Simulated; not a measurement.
# Ni2O8Cr4, PBE +U: a self-consistent calculation at fixed positions

Program: an electronic-structure code (development build), plane waves with its own PAW datasets. The cell matches entry 1536758 of the Crystallography Open Database, at 0.993 times its volume per atom.

## Input

Lengths are in Å, energies in eV and positions fractional. Keys for the starting density, mixing and convergence are left out.

```yaml
crystal:
  lattice:
    - [-2.87280946, 2.87280946, 4.23938896]
    - [2.87280946, -2.87280946, 4.23938896]
    - [2.87280946, 2.87280946, -4.23938896]
  atoms:
    - { symbol: Ni, position: [0.0, 0.0, 0.0], spin: -2.0 }
    - { symbol: Ni, position: [0.75, 0.25, 0.5], spin: -2.0 }
    - { symbol: O, position: [0.631, 0.392, 0.239] }
    - { symbol: O, position: [0.142, 0.403, 0.261] }
    - { symbol: O, position: [0.153, 0.392, 0.761] }
    - { symbol: O, position: [0.142, 0.881, 0.739] }
    - { symbol: O, position: [0.119, 0.858, 0.261] }
    - { symbol: O, position: [0.608, 0.369, 0.761] }
    - { symbol: O, position: [0.597, 0.858, 0.739] }
    - { symbol: O, position: [0.608, 0.847, 0.239] }
    - { symbol: Cr, position: [0.875, 0.625, 0.25], spin: 3.0 }
    - { symbol: Cr, position: [0.375, 0.625, 0.25], spin: 3.0 }
    - { symbol: Cr, position: [0.375, 0.625, 0.75], spin: 3.0 }
    - { symbol: Cr, position: [0.375, 0.125, 0.75], spin: 3.0 }
kpoints:
  mp_grid: { grid: [4, 4, 5], shift: [0.0, 0.0, 0.0] }
magnetization:
  spin_polarized: true
scf:
  occupations: { method: fermi_dirac, width: 0.0596 }
hamiltonian:
  pseudopotentials: { kind: paw }
  xc: pbe
  hubbard:
    projectors: all-electron-ortho-atomic
    sites:
      - { species: Cr, l: d, u: 7.12, j: 0.78 }
      - { species: Ni, l: d, u: 7.4, j: 0.48 }
total_charge: 1
basis:
  ecutwfc: 420
```

## Result

- Free energy: -29727.7605 eV per cell, -2123.4115 eV per atom (its zero depends on the PAW datasets)
- Energy extrapolated to zero smearing: -29727.7413 eV per cell
- Valence electrons: 139
- k-points at the start of the run: 42 (the crystal's symmetry wasn't imposed)
- Spin: collinear
- Total spin moment of the cell: about 7.0 μB

Electrons near each atom are the smooth valence density's integral over a sphere (radii in Å: Ni 1.38, O 0.95, Cr 1.40). The spheres may overlap, only waves up to 11 Å⁻¹ are summed, and the values aren't ionic charges. The spin moments are the program's own, from other spheres that don't overlap.

| Atom | Electrons | Spin moment, μB |
|---|---|---|
| Ni 1 | 17.79 | -1.75 |
| Ni 2 | 17.79 | -1.75 |
| O 3 | 5.78 | -0.11 |
| O 4 | 5.79 | -0.11 |
| O 5 | 5.78 | -0.11 |
| O 6 | 5.78 | -0.15 |
| O 7 | 5.78 | -0.11 |
| O 8 | 5.78 | -0.15 |
| O 9 | 5.78 | -0.11 |
| O 10 | 5.79 | -0.11 |
| Cr 11 | 14.03 | 2.40 |
| Cr 12 | 14.03 | 2.40 |
| Cr 13 | 14.03 | 2.40 |
| Cr 14 | 14.03 | 2.42 |

Long-wave Fourier components of the smooth valence density, as its integral over the cell times exp(-iG·r), in electrons:

| h k l | d, Å | Re | Im |
|---|---|---|---|
| 0 1 0 | 4.756 | -3.25 | 3.25 |
| 0 1 -1 | 4.756 | -3.26 | -3.26 |
| 1 0 0 | 4.756 | -3.26 | -3.26 |
| 1 0 -1 | 4.756 | -3.31 | 3.31 |
| 1 1 -1 | 4.239 | 0.00 | 0.05 |
| 0 0 1 | 4.063 | 0.00 | -0.08 |
| 1 -1 0 | 4.063 | 0.00 | 0.09 |
| 0 2 -1 | 2.933 | 27.0 | 0.00 |
| 1 1 0 | 2.933 | 27.0 | 0.00 |
| 1 1 -2 | 2.933 | 27.0 | 0.00 |
| 2 0 -1 | 2.933 | 27.0 | 0.00 |
| 1 -1 1 | 2.873 | 26.4 | 0.00 |
| 1 -1 -1 | 2.873 | 26.3 | 0.00 |
| 1 2 -2 | 2.536 | 21.1 | -21.1 |

This state isn't known to be the ground state.
